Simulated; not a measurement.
# HSiGaCa, PBE: a self-consistent calculation at fixed positions

Program: an electronic-structure code (development build), plane waves with its own PAW datasets. The cell is strained, with displaced atoms. It was generated, and needn't be a real material.

## Input

Lengths are in Å, energies in eV and positions fractional. Keys for the starting density, mixing and convergence are left out.

```yaml
crystal:
  lattice:
    - [4.106807, -0.016815, -0.006636]
    - [-2.067966, 3.394855, -0.069364]
    - [-0.007725, -0.097705, 4.657639]
  atoms:
    - { symbol: H, position: [0.670424, 0.278108, 0.903688] }
    - { symbol: Si, position: [0.341186, 0.668359, 0.473837] }
    - { symbol: Ga, position: [0.644132, 0.331279, 0.574157] }
    - { symbol: Ca, position: [0.019349, 0.056247, 0.991485] }
kpoints:
  mp_grid: { grid: [5, 5, 4], shift: [0.0, 0.5, 0.5] }
magnetization:
  spin_polarized: false
scf:
  occupations: { method: fermi_dirac }
  lower_state_search: "off"
hamiltonian:
  pseudopotentials: { kind: paw }
  xc: pbe
basis:
  ecutwfc: 420
```

## Result

- Free energy: -6252.4925 eV per cell, -1563.1231 eV per atom (its zero depends on the PAW datasets)
- Energy extrapolated to zero smearing: -6252.4908 eV per cell
- Valence electrons: 28
- k-points at the start of the run: 50
- Spin: not polarised

Electrons near each atom are the smooth valence density's integral over a sphere (radii in Å: H 0.66, Si 1.40, Ga 1.40, Ca 1.40). The spheres may overlap, only waves up to 11 Å⁻¹ are summed, and the values aren't ionic charges.

| Atom | Electrons |
|---|---|
| H 1 | 0.73 |
| Si 2 | 3.53 |
| Ga 3 | 12.60 |
| Ca 4 | 8.50 |

Long-wave Fourier components of the smooth valence density, as its integral over the cell times exp(-iG·r), in electrons:

| h k l | d, Å | Re | Im |
|---|---|---|---|
| 0 0 1 | 4.654 | -3.98 | 5.40 |
| 1 -1 0 | 3.524 | 0.94 | -6.61 |
| 1 0 0 | 3.498 | -1.11 | 6.26 |
| 0 1 0 | 3.384 | 0.10 | -10.0 |
| 1 -1 1 | 2.836 | 12.2 | 5.87 |
| 1 0 -1 | 2.830 | 13.9 | -3.33 |
| 0 1 -1 | 2.794 | 5.03 | 5.30 |
| 1 -1 -1 | 2.784 | 4.10 | 8.75 |
| 1 0 1 | 2.763 | 6.62 | -7.77 |
| 0 1 1 | 2.683 | 12.6 | 2.12 |
| 0 0 2 | 2.327 | 9.48 | -5.14 |
| 2 -1 0 | 2.053 | 11.0 | 2.09 |
| 1 -2 0 | 1.984 | 10.1 | 2.42 |
| 1 1 0 | 1.970 | 10.3 | -0.40 |

This state isn't known to be the ground state.
